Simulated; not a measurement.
# Ru4Mg4Pr4, a composed functional: a self-consistent calculation at fixed positions

Program: an electronic-structure code (development build), plane waves with its own PAW datasets. The cell is a known structure type with other elements put in, then strained and with its atoms displaced. It was generated, and needn't be a real material.

## Input

Lengths are in Å, energies in eV and positions fractional. Keys for the starting density, mixing and convergence are left out.

```yaml
crystal:
  lattice:
    - [7.262123, -0.197904, -0.031964]
    - [-0.114082, 4.37418, -0.039881]
    - [-0.038513, -0.083358, 8.912653]
  atoms:
    - { symbol: Ru, position: [0.278351, 0.278419, 0.359021] }
    - { symbol: Ru, position: [0.252259, 0.712008, 0.883109] }
    - { symbol: Ru, position: [0.737572, 0.188658, 0.152534] }
    - { symbol: Ru, position: [0.74396, 0.703912, 0.610452] }
    - { symbol: Mg, position: [0.130287, 0.253444, 0.04617] }
    - { symbol: Mg, position: [0.379281, 0.739669, 0.564499] }
    - { symbol: Mg, position: [0.668098, 0.238016, 0.429268] }
    - { symbol: Mg, position: [0.848614, 0.775272, 0.946368] }
    - { symbol: Pr, position: [0.037026, 0.218565, 0.668865] }
    - { symbol: Pr, position: [0.459431, 0.752532, 0.139955] }
    - { symbol: Pr, position: [0.565235, 0.265266, 0.802578] }
    - { symbol: Pr, position: [0.954748, 0.744318, 0.324589] }
kpoints:
  mp_grid: { grid: [3, 4, 2], shift: [0.0, 0.0, 0.0] }
magnetization:
  spin_polarized: false
scf:
  occupations: { method: methfessel_paxton, width: 0.0372 }
  lower_state_search: "off"
hamiltonian:
  pseudopotentials: { kind: paw }
  xc: { exchange: rpw86, correlation: lyp }
basis:
  ecutwfc: 420
```

## Result

- Free energy: -59362.0105 eV per cell, -4946.8342 eV per atom (its zero depends on the PAW datasets)
- Energy extrapolated to zero smearing: -59362.0105 eV per cell
- Valence electrons: 156
- k-points at the start of the run: 14
- Spin: not polarised

Electrons near each atom are the smooth valence density's integral over a sphere (radii in Å: Ru 1.40, Mg 1.40, Pr 1.40). The spheres may overlap, only waves up to 11 Å⁻¹ are summed, and the values aren't ionic charges.

| Atom | Electrons |
|---|---|
| Ru 1 | 14.94 |
| Ru 2 | 15.08 |
| Ru 3 | 15.15 |
| Ru 4 | 15.15 |
| Mg 5 | 9.07 |
| Mg 6 | 9.05 |
| Mg 7 | 9.23 |
| Mg 8 | 9.05 |
| Pr 9 | 10.41 |
| Pr 10 | 10.55 |
| Pr 11 | 10.45 |
| Pr 12 | 10.45 |

Long-wave Fourier components of the smooth valence density, as its integral over the cell times exp(-iG·r), in electrons:

| h k l | d, Å | Re | Im |
|---|---|---|---|
| 0 0 1 | 8.911 | -0.26 | -2.39 |
| 1 0 0 | 7.254 | -3.56 | 4.81 |
| 1 0 -1 | 5.652 | 2.10 | -5.93 |
| 1 0 1 | 5.600 | 5.05 | -5.25 |
| 0 0 2 | 4.456 | 3.32 | -1.82 |
| 0 1 0 | 4.369 | -2.22 | 0.35 |
| 0 1 -1 | 3.952 | 22.8 | 8.60 |
| 0 1 1 | 3.894 | -13.4 | -2.14 |
| 1 -1 0 | 3.834 | 1.73 | 8.04 |
| 1 0 -2 | 3.813 | -21.1 | -4.97 |
| 1 0 2 | 3.781 | 23.0 | 0.37 |
| 1 1 0 | 3.657 | 3.31 | 6.19 |
| 2 0 0 | 3.627 | -27.8 | 1.24 |
| 1 -1 1 | 3.537 | -9.40 | 9.62 |

This state isn't known to be the ground state.
